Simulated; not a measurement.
# SiAg, r2SCAN: a self-consistent calculation at fixed positions

Program: an electronic-structure code (development build), plane waves with its own PAW datasets. The cell is a known structure type with other elements put in, at an estimated volume. It was generated, and needn't be a real material.

## Input

Lengths are in Å, energies in eV and positions fractional. Keys for the starting density, mixing and convergence are left out.

```yaml
crystal:
  lattice:
    - [0.0, 2.700098, 2.700098]
    - [2.700098, 0.0, 2.700098]
    - [2.700098, 2.700098, 0.0]
  atoms:
    - { symbol: Si, position: [0.5, 0.5, 0.5] }
    - { symbol: Ag, position: [0.0, 0.0, 0.0] }
kpoints:
  mp_grid: { grid: [6, 6, 6], shift: [0.0, 0.0, 0.0] }
magnetization:
  spin_polarized: false
scf:
  occupations: { method: fermi_dirac, width: 0.056 }
  lower_state_search: "off"
hamiltonian:
  pseudopotentials: { kind: paw }
  xc: r2scan
basis:
  ecutwfc: 500
```

## Result

- Free energy: -8241.6560 eV per cell, -4120.8280 eV per atom (its zero depends on the PAW datasets)
- Energy extrapolated to zero smearing: -8241.6496 eV per cell
- Valence electrons: 23
- k-points at the start of the run: 16
- Spin: not polarised

Electrons near each atom are the smooth valence density's integral over a sphere (radii in Å: Si 1.40, Ag 1.40). The spheres may overlap, only waves up to 11 Å⁻¹ are summed, and the values aren't ionic charges.

| Atom | Electrons |
|---|---|
| Si 1 | 3.00 |
| Ag 2 | 18.14 |

Long-wave Fourier components of the smooth valence density, as its integral over the cell times exp(-iG·r), in electrons:

| h k l | d, Å | Re | Im |
|---|---|---|---|
| 0 0 1 | 3.118 | 11.8 | 0.00 |
| 0 1 0 | 3.118 | 11.8 | 0.00 |
| 1 0 0 | 3.118 | 11.8 | 0.00 |
| 1 1 1 | 3.118 | 11.8 | 0.00 |
| 0 1 1 | 2.700 | 12.2 | 0.00 |
| 1 0 1 | 2.700 | 12.2 | 0.00 |
| 1 1 0 | 2.700 | 12.2 | 0.00 |
| 0 1 -1 | 1.909 | 7.76 | 0.00 |
| 1 0 -1 | 1.909 | 7.76 | 0.00 |
| 1 1 2 | 1.909 | 7.76 | 0.00 |
| 1 2 1 | 1.909 | 7.76 | 0.00 |
| 1 -1 0 | 1.909 | 7.76 | 0.00 |
| 2 1 1 | 1.909 | 7.76 | 0.00 |
| 1 1 -1 | 1.628 | 6.12 | 0.00 |

This state isn't known to be the ground state.
